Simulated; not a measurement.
# Cr2P2, PBE +U: a self-consistent calculation at fixed positions

Program: an electronic-structure code (development build), plane waves with its own PAW datasets. The cell is a known structure type with other elements put in, at an estimated volume. It was generated, and needn't be a real material.

## Input

Lengths are in Å, energies in eV and positions fractional. Keys for the starting density, mixing and convergence are left out.

```yaml
crystal:
  lattice:
    - [2.75352943, 2.75352943, 0.0]
    - [-2.75352943, 2.75352943, 0.0]
    - [0.0, 0.0, 5.50705885]
  atoms:
    - { symbol: Cr, position: [0.0, 0.0, 0.0], spin: 3.0 }
    - { symbol: Cr, position: [0.5, 0.5, 0.5], spin: 3.0 }
    - { symbol: P, position: [0.5, 0.0, 0.25] }
    - { symbol: P, position: [0.0, 0.5, 0.75] }
kpoints:
  mp_grid: { grid: [5, 5, 3], shift: [0.5, 0.5, 0.5] }
magnetization:
  spin_polarized: true
scf:
  occupations: { method: gaussian, width: 0.0131 }
hamiltonian:
  pseudopotentials: { kind: paw }
  xc: pbe
  hubbard:
    projectors: all-electron-ortho-atomic
    sites: [{ species: Cr, l: d, u_eff: 4.83 }]
basis:
  ecutwfc: 420
```

## Result

- Free energy: -8261.1941 eV per cell, -2065.2985 eV per atom (its zero depends on the PAW datasets)
- Energy extrapolated to zero smearing: -8261.1939 eV per cell
- Valence electrons: 38
- k-points at the start of the run: 12
- Spin: collinear
- Total spin moment of the cell: about 6.0 μB

Electrons near each atom are the smooth valence density's integral over a sphere (radii in Å: Cr 1.40, P 1.39). The spheres may overlap, only waves up to 11 Å⁻¹ are summed, and the values aren't ionic charges. The spin moments are the program's own, from other spheres that don't overlap.

| Atom | Electrons | Spin moment, μB |
|---|---|---|
| Cr 1 | 13.30 | 3.35 |
| Cr 2 | 13.30 | 3.35 |
| P 3 | 4.65 | -0.56 |
| P 4 | 4.65 | -0.56 |

Long-wave Fourier components of the smooth valence density, as the integral over the cell of the density times exp(-iG·r), in electrons:

| h k l | d, Å | Re | Im |
|---|---|---|---|
| 0 1 1 | 3.179 | 19.4 | -4.08 |
| 0 1 -1 | 3.179 | 19.4 | 4.08 |
| 1 0 1 | 3.179 | 19.4 | 4.08 |
| 1 0 -1 | 3.179 | 19.4 | -4.08 |
| 1 1 0 | 2.753 | 14.8 | 0.00 |
| 1 -1 0 | 2.753 | 14.8 | 0.00 |
| 0 0 2 | 2.753 | 14.8 | 0.00 |
| 0 2 0 | 1.947 | 13.5 | 0.00 |
| 2 0 0 | 1.947 | 13.5 | 0.00 |
| 1 1 2 | 1.947 | 13.5 | 0.00 |
| 1 1 -2 | 1.947 | 13.5 | 0.00 |
| 1 -1 2 | 1.947 | 13.5 | 0.00 |
| 1 -1 -2 | 1.947 | 13.5 | 0.00 |
| 1 2 1 | 1.660 | 10.6 | -0.24 |

This state isn't known to be the ground state.
